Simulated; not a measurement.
# O6Sr6Si2P2, a composed functional: a self-consistent calculation at fixed positions

Program: an electronic-structure code (development build), plane waves with its own PAW datasets. The cell is a known structure type with other elements put in, at an estimated volume. It was generated, and needn't be a real material.

## Input

Lengths are in Å, energies in eV and positions fractional. Keys for the starting density, mixing and convergence are left out.

```yaml
crystal:
  lattice:
    - [5.355966, 0.0, 0.0]
    - [-2.677983, 4.638405, 0.0]
    - [0.0, 0.0, 12.940275]
  atoms:
    - { symbol: O, position: [0.51558, 0.03116, 0.25] }
    - { symbol: O, position: [0.48442, 0.51558, 0.75] }
    - { symbol: O, position: [0.96884, 0.48442, 0.25] }
    - { symbol: O, position: [0.48442, 0.96884, 0.75] }
    - { symbol: O, position: [0.51558, 0.48442, 0.25] }
    - { symbol: O, position: [0.03116, 0.51558, 0.75] }
    - { symbol: Sr, position: [0.0, 0.0, 0.25] }
    - { symbol: Sr, position: [0.0, 0.0, 0.75] }
    - { symbol: Sr, position: [0.3333, 0.6667, 0.10001] }
    - { symbol: Sr, position: [0.6666, 0.3333, 0.60001] }
    - { symbol: Sr, position: [0.3333, 0.6667, 0.39999] }
    - { symbol: Sr, position: [0.6667, 0.3334, 0.89999] }
    - { symbol: Si, position: [0.3333, 0.6667, 0.75] }
    - { symbol: Si, position: [0.6666, 0.3333, 0.25] }
    - { symbol: P, position: [0.0, 0.0, 0.0] }
    - { symbol: P, position: [0.0, 0.0, 0.5] }
kpoints:
  mp_grid: { grid: [4, 4, 2], shift: [0.0, 0.0, 0.0] }
magnetization:
  spin_polarized: false
scf:
  occupations: { method: methfessel_paxton, width: 0.0934 }
  lower_state_search: "off"
hamiltonian:
  pseudopotentials: { kind: paw }
  xc: { exchange: { b88: 0.28, pbe: 0.72 }, correlation: lda }
basis:
  ecutwfc: 420
```

## Result

- Free energy: -27857.0963 eV per cell, -1741.0685 eV per atom (its zero depends on the PAW datasets)
- Energy extrapolated to zero smearing: -27857.0912 eV per cell
- Valence electrons: 114
- k-points at the start of the run: 20
- Spin: not polarised

Electrons near each atom are the smooth valence density's integral over a sphere (radii in Å: O 0.95, Sr 1.40, Si 1.40, P 1.39). The spheres may overlap, only waves up to 11 Å⁻¹ are summed, and the values aren't ionic charges.

| Atom | Electrons |
|---|---|
| O 1 | 6.06 |
| O 2 | 6.06 |
| O 3 | 6.06 |
| O 4 | 6.06 |
| O 5 | 6.06 |
| O 6 | 6.06 |
| Sr 7 | 8.08 |
| Sr 8 | 8.08 |
| Sr 9 | 8.05 |
| Sr 10 | 8.05 |
| Sr 11 | 8.05 |
| Sr 12 | 8.05 |
| Si 13 | 10.00 |
| Si 14 | 10.00 |
| P 15 | 4.37 |
| P 16 | 4.37 |

Long-wave Fourier components of the smooth valence density, as its integral over the cell times exp(-iG·r), in electrons:

| h k l | d, Å | Re | Im |
|---|---|---|---|
| 0 0 2 | 6.470 | -37.5 | 0.00 |
| 0 1 0 | 4.638 | -6.06 | 0.00 |
| 1 0 0 | 4.638 | -6.07 | 0.00 |
| 1 -1 0 | 4.638 | -6.07 | 0.00 |
| 0 1 1 | 4.366 | 5.59 | 0.00 |
| 0 1 -1 | 4.366 | -5.60 | 0.00 |
| 1 0 1 | 4.366 | -5.59 | 0.00 |
| 1 0 -1 | 4.366 | 5.60 | 0.00 |
| 1 -1 1 | 4.366 | 5.59 | 0.00 |
| 1 -1 -1 | 4.366 | -5.59 | 0.00 |
| 0 1 2 | 3.770 | 2.42 | 0.00 |
| 0 1 -2 | 3.770 | 2.42 | 0.00 |
| 1 0 2 | 3.770 | 2.42 | 0.00 |
| 1 0 -2 | 3.770 | 2.42 | 0.00 |

This state isn't known to be the ground state.
